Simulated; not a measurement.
# EuBa7F16, r2SCAN: a self-consistent calculation at fixed positions

Program: an electronic-structure code (development build), plane waves with its own PAW datasets. The cell is a crystal's, with a point defect. It was generated, and needn't be a real material.

## Input

Lengths are in Å, energies in eV and positions fractional. Keys for the starting density, mixing and convergence are left out.

```yaml
crystal:
  lattice:
    - [0.0, 6.18783757, 6.18783757]
    - [6.18783757, 0.0, 6.18783757]
    - [6.18783757, 6.18783757, 0.0]
  atoms:
    - { symbol: Eu, position: [0.0, 0.0, 0.0], spin: 7.0 }
    - { symbol: Ba, position: [0.0, 0.0, 0.5] }
    - { symbol: Ba, position: [0.0, 0.5, 0.0] }
    - { symbol: Ba, position: [0.0, 0.5, 0.5] }
    - { symbol: Ba, position: [0.5, 0.0, 0.0] }
    - { symbol: Ba, position: [0.5, 0.0, 0.5] }
    - { symbol: Ba, position: [0.5, 0.5, 0.0] }
    - { symbol: Ba, position: [0.5, 0.5, 0.5] }
    - { symbol: F, position: [0.125, 0.125, 0.125] }
    - { symbol: F, position: [0.125, 0.125, 0.625] }
    - { symbol: F, position: [0.125, 0.625, 0.125] }
    - { symbol: F, position: [0.125, 0.625, 0.625] }
    - { symbol: F, position: [0.625, 0.125, 0.125] }
    - { symbol: F, position: [0.625, 0.125, 0.625] }
    - { symbol: F, position: [0.625, 0.625, 0.125] }
    - { symbol: F, position: [0.625, 0.625, 0.625] }
    - { symbol: F, position: [0.375, 0.375, 0.375] }
    - { symbol: F, position: [0.375, 0.375, 0.875] }
    - { symbol: F, position: [0.375, 0.875, 0.375] }
    - { symbol: F, position: [0.375, 0.875, 0.875] }
    - { symbol: F, position: [0.875, 0.375, 0.375] }
    - { symbol: F, position: [0.875, 0.375, 0.875] }
    - { symbol: F, position: [0.875, 0.875, 0.375] }
    - { symbol: F, position: [0.875, 0.875, 0.875] }
kpoints:
  mp_grid: { grid: [3, 3, 3], shift: [0.0, 0.0, 0.0] }
magnetization:
  spin_polarized: true
scf:
  occupations: { method: fermi_dirac }
hamiltonian:
  pseudopotentials: { kind: paw }
  xc: r2scan
basis:
  ecutwfc: 500
```

## Result

- Free energy: -63540.9069 eV per cell, -2647.5378 eV per atom (its zero depends on the PAW datasets)
- Energy extrapolated to zero smearing: -63540.9062 eV per cell
- Valence electrons: 199
- k-points at the start of the run: 4
- Spin: collinear
- Total spin moment of the cell: about 7.0 μB

Electrons near each atom are the smooth valence density's integral over a sphere (radii in Å: Eu 1.40, Ba 1.40, F 0.96). The spheres may overlap, only waves up to 11 Å⁻¹ are summed, and the values aren't ionic charges. The spin moments are the program's own, from other spheres that don't overlap.

| Atom | Electrons | Spin moment, μB |
|---|---|---|
| Eu 1 | 14.73 | 6.86 |
| Ba 2 | 7.35 | 0.00 |
| Ba 3 | 7.35 | 0.00 |
| Ba 4 | 7.35 | 0.00 |
| Ba 5 | 7.35 | 0.00 |
| Ba 6 | 7.35 | 0.00 |
| Ba 7 | 7.35 | 0.00 |
| Ba 8 | 7.35 | 0.00 |
| F 9 | 6.73 | 0.00 |
| F 10 | 6.73 | 0.00 |
| F 11 | 6.73 | 0.00 |
| F 12 | 6.73 | 0.00 |
| F 13 | 6.73 | 0.00 |
| F 14 | 6.73 | 0.00 |
| F 15 | 6.73 | 0.00 |
| F 16 | 6.73 | 0.00 |
| F 17 | 6.73 | 0.00 |
| F 18 | 6.73 | 0.00 |
| F 19 | 6.73 | 0.00 |
| F 20 | 6.73 | 0.00 |
| F 21 | 6.73 | 0.00 |
| F 22 | 6.73 | 0.00 |
| F 23 | 6.73 | 0.00 |
| F 24 | 6.73 | 0.00 |

Long-wave Fourier components of the smooth valence density, as its integral over the cell times exp(-iG·r), in electrons:

| h k l | d, Å | Re | Im |
|---|---|---|---|
| 0 0 1 | 7.145 | 6.97 | 0.00 |
| 0 1 0 | 7.145 | 6.97 | 0.00 |
| 1 0 0 | 7.145 | 6.97 | 0.00 |
| 1 1 1 | 7.145 | 6.97 | 0.00 |
| 0 1 1 | 6.188 | 6.96 | 0.00 |
| 1 0 1 | 6.188 | 6.96 | 0.00 |
| 1 1 0 | 6.188 | 6.96 | 0.00 |
| 0 1 -1 | 4.375 | 6.81 | 0.00 |
| 1 0 -1 | 4.375 | 6.81 | 0.00 |
| 1 1 2 | 4.375 | 6.81 | 0.00 |
| 1 -1 0 | 4.375 | 6.81 | 0.00 |
| 1 2 1 | 4.375 | 6.81 | 0.00 |
| 2 1 1 | 4.375 | 6.81 | 0.00 |
| 0 1 2 | 3.731 | 6.70 | 0.00 |

This state isn't known to be the ground state.
